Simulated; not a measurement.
# BeK4As2, PBE: a self-consistent calculation at fixed positions

Program: an electronic-structure code (development build), plane waves with its own PAW datasets. The cell is strained, with displaced atoms. It was generated, and needn't be a real material.

## Input

Lengths are in Å, energies in eV and positions fractional. Keys for the starting density, mixing and convergence are left out.

```yaml
crystal:
  lattice:
    - [2.746205, 4.74635, 0.023171]
    - [-3.001639, 4.893825, -0.041498]
    - [0.183047, -3.229407, 8.892761]
  atoms:
    - { symbol: Be, position: [0.989682, 0.995527, 0.006454] }
    - { symbol: K, position: [0.358882, 0.396975, 0.136804] }
    - { symbol: K, position: [0.632107, 0.624654, 0.884113] }
    - { symbol: As, position: [0.057491, 0.115209, 0.23579] }
    - { symbol: As, position: [0.924335, 0.908069, 0.75762] }
    - { symbol: K, position: [0.200548, 0.20784, 0.615738] }
    - { symbol: K, position: [0.773814, 0.804836, 0.378698] }
kpoints:
  mp_grid: { grid: [4, 4, 2], shift: [0.5, 0.5, 0.0] }
magnetization:
  spin_polarized: false
scf:
  occupations: { method: methfessel_paxton, width: 0.1778 }
  lower_state_search: "off"
hamiltonian:
  pseudopotentials: { kind: paw }
  xc: pbe
basis:
  ecutwfc: 420
```

## Result

- Free energy: -15958.9297 eV per cell, -2279.8471 eV per atom (its zero depends on the PAW datasets)
- Energy extrapolated to zero smearing: -15958.9297 eV per cell
- Valence electrons: 68
- k-points at the start of the run: 16
- Spin: not polarised

Electrons near each atom are the smooth valence density's integral over a sphere (radii in Å: Be 1.31, K 1.40, As 1.40). The spheres may overlap, only waves up to 11 Å⁻¹ are summed, and the values aren't ionic charges.

| Atom | Electrons |
|---|---|
| Be 1 | 1.94 |
| K 2 | 7.84 |
| K 3 | 7.83 |
| As 4 | 14.11 |
| As 5 | 14.00 |
| K 6 | 7.83 |
| K 7 | 7.83 |

Long-wave Fourier components of the smooth valence density, as its integral over the cell times exp(-iG·r), in electrons:

| h k l | d, Å | Re | Im |
|---|---|---|---|
| 0 0 1 | 8.885 | 3.18 | -0.94 |
| 0 1 0 | 4.941 | 15.7 | -0.94 |
| 1 0 0 | 4.759 | 18.8 | 1.41 |
| 0 1 -1 | 4.754 | 5.43 | -0.81 |
| 1 1 -1 | 4.741 | 18.7 | -0.84 |
| 1 1 0 | 4.525 | 1.76 | -0.59 |
| 1 0 -1 | 4.510 | 2.97 | -0.02 |
| 0 0 2 | 4.442 | -23.0 | -1.07 |
| 0 1 1 | 3.984 | -19.2 | 2.16 |
| 1 0 1 | 3.939 | -13.5 | 0.41 |
| 1 1 -2 | 3.908 | -14.4 | -0.46 |
| 0 1 -2 | 3.704 | 4.18 | 1.57 |
| 1 1 1 | 3.568 | 1.38 | -0.29 |
| 1 0 -2 | 3.546 | 1.90 | 1.75 |

This state isn't known to be the ground state.
